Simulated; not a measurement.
# Ag3BO3, r2SCAN: a self-consistent calculation at fixed positions

Program: an electronic-structure code (development build), plane waves with its own PAW datasets. The cell is disordered. It was generated, and needn't be a real material.

## Input

Lengths are in Å, energies in eV and positions fractional. Keys for the starting density, mixing and convergence are left out.

```yaml
crystal:
  lattice:
    - [4.411662, 0.171782, -0.715896]
    - [0.424861, 5.395964, -0.321265]
    - [-0.032066, 0.010804, 4.430061]
  atoms:
    - { symbol: Ag, position: [0.498439, 0.010596, 0.553991] }
    - { symbol: Ag, position: [0.055569, 0.094229, 0.986528] }
    - { symbol: Ag, position: [0.804727, 0.620582, 0.173679] }
    - { symbol: B, position: [0.127784, 0.521092, 0.697004] }
    - { symbol: O, position: [0.614438, 0.440677, 0.672684] }
    - { symbol: O, position: [0.906939, 0.245608, 0.470967] }
    - { symbol: O, position: [0.554358, 0.242358, 0.114642] }
kpoints:
  mp_grid: { grid: [4, 4, 4], shift: [0.5, 0.0, 0.0] }
magnetization:
  spin_polarized: false
scf:
  occupations: { method: fermi_dirac }
  lower_state_search: "off"
hamiltonian:
  pseudopotentials: { kind: paw }
  xc: r2scan
basis:
  ecutwfc: 500
```

## Result

- Free energy: -24659.4599 eV per cell, -3522.7800 eV per atom (its zero depends on the PAW datasets)
- Energy extrapolated to zero smearing: -24659.3894 eV per cell
- Valence electrons: 78
- k-points at the start of the run: 32
- Spin: not polarised

Electrons near each atom are the smooth valence density's integral over a sphere (radii in Å: Ag 1.40, B 1.15, O 0.95). The spheres may overlap, only waves up to 11 Å⁻¹ are summed, and the values aren't ionic charges.

| Atom | Electrons |
|---|---|
| Ag 1 | 17.85 |
| Ag 2 | 17.89 |
| Ag 3 | 17.84 |
| B 4 | 1.97 |
| O 5 | 5.36 |
| O 6 | 5.41 |
| O 7 | 5.39 |

Long-wave Fourier components of the smooth valence density, as its integral over the cell times exp(-iG·r), in electrons:

| h k l | d, Å | Re | Im |
|---|---|---|---|
| 0 1 0 | 5.376 | 11.3 | -11.6 |
| 1 0 0 | 4.379 | 0.99 | 15.7 |
| 0 0 1 | 4.365 | 3.75 | -5.28 |
| 1 1 0 | 3.609 | -10.6 | -16.6 |
| 0 1 -1 | 3.452 | -10.3 | -9.76 |
| 1 0 -1 | 3.376 | 10.4 | 6.46 |
| 0 1 1 | 3.328 | 2.93 | 8.20 |
| 1 -1 0 | 3.216 | 2.00 | -13.7 |
| 1 1 -1 | 3.026 | 12.8 | -14.6 |
| 1 0 1 | 2.869 | 29.8 | -7.84 |
| 1 -1 -1 | 2.717 | 33.3 | -1.33 |
| 0 2 0 | 2.688 | 12.3 | -22.1 |
| 1 1 1 | 2.588 | 8.18 | 1.85 |
| 1 -1 1 | 2.478 | 14.9 | -9.89 |

This state isn't known to be the ground state.
